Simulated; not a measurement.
# Se5TlFe2, a composed functional: a self-consistent calculation at fixed positions

Program: an electronic-structure code (development build), plane waves with its own PAW datasets. The cell is a crystal's, with a point defect. It was generated, and needn't be a real material.

## Input

Lengths are in Å, energies in eV and positions fractional. Keys for the starting density, mixing and convergence are left out.

```yaml
crystal:
  lattice:
    - [0.021268, 5.647095, 0.005137]
    - [6.029466, -2.800356, -0.029727]
    - [3.414728, 0.007136, -6.403617]
  atoms:
    - { symbol: Se, position: [0.537831, 0.062267, 0.701111] }
    - { symbol: Se, position: [0.473001, 0.938958, 0.289783] }
    - { symbol: Tl, position: [0.200706, 0.370194, 0.34202] }
    - { symbol: Se, position: [0.856433, 0.669033, 0.612576] }
    - { symbol: Fe, position: [0.258196, 0.017047, 0.999962], spin: 4.0 }
    - { symbol: Fe, position: [0.778826, 0.019108, 0.986081], spin: -4.0 }
    - { symbol: Se, position: [0.157045, 0.353806, 0.909723] }
    - { symbol: Se, position: [0.828443, 0.668145, 0.080697] }
kpoints:
  mp_grid: { grid: [4, 4, 3], shift: [0.0, 0.5, 0.0] }
magnetization:
  spin_polarized: true
scf:
  occupations: { method: fermi_dirac }
hamiltonian:
  pseudopotentials: { kind: paw }
  xc: { exchange: { rpbe: 0.12, pbe: 0.88 }, correlation: pbe }
basis:
  ecutwfc: 420
```

## Result

- Free energy: -47756.9420 eV per cell, -5969.6178 eV per atom (its zero depends on the PAW datasets)
- Energy extrapolated to zero smearing: -47756.8271 eV per cell
- Valence electrons: 125
- k-points at the start of the run: 24
- Spin: collinear
- Total spin moment of the cell: about 1.4 μB

Electrons near each atom are the smooth valence density's integral over a sphere (radii in Å: Se 1.40, Tl 1.40, Fe 1.40). The spheres may overlap, only waves up to 11 Å⁻¹ are summed, and the values aren't ionic charges. The spin moments are the program's own, from other spheres that don't overlap.

| Atom | Electrons | Spin moment, μB |
|---|---|---|
| Se 1 | 14.82 | 0.11 |
| Se 2 | 14.87 | 0.05 |
| Tl 3 | 11.13 | 0.00 |
| Se 4 | 14.54 | 0.67 |
| Fe 5 | 15.52 | 2.77 |
| Fe 6 | 15.80 | -2.43 |
| Se 7 | 15.07 | 0.00 |
| Se 8 | 14.98 | 0.01 |

Long-wave Fourier components of the smooth valence density, as its integral over the cell times exp(-iG·r), in electrons:

| h k l | d, Å | Re | Im |
|---|---|---|---|
| 0 0 1 | 6.388 | 29.1 | 2.05 |
| 0 1 1 | 5.596 | 25.0 | -5.54 |
| 0 1 0 | 5.317 | 24.7 | 2.48 |
| 1 0 0 | 5.003 | 0.57 | 2.61 |
| 1 -1 0 | 4.972 | -3.37 | -1.73 |
| 1 0 1 | 4.446 | 3.66 | 1.67 |
| 1 -1 -1 | 4.433 | 6.00 | 6.85 |
| 0 1 2 | 3.592 | 29.4 | 2.65 |
| 1 0 -1 | 3.573 | 19.4 | -6.79 |
| 1 -1 1 | 3.557 | 16.4 | 3.95 |
| 0 1 -1 | 3.374 | 7.13 | -6.63 |
| 1 1 1 | 3.281 | -12.8 | -4.98 |
| 1 -2 -1 | 3.258 | -10.1 | -1.39 |
| 0 0 2 | 3.194 | 13.7 | -2.79 |

This state isn't known to be the ground state.
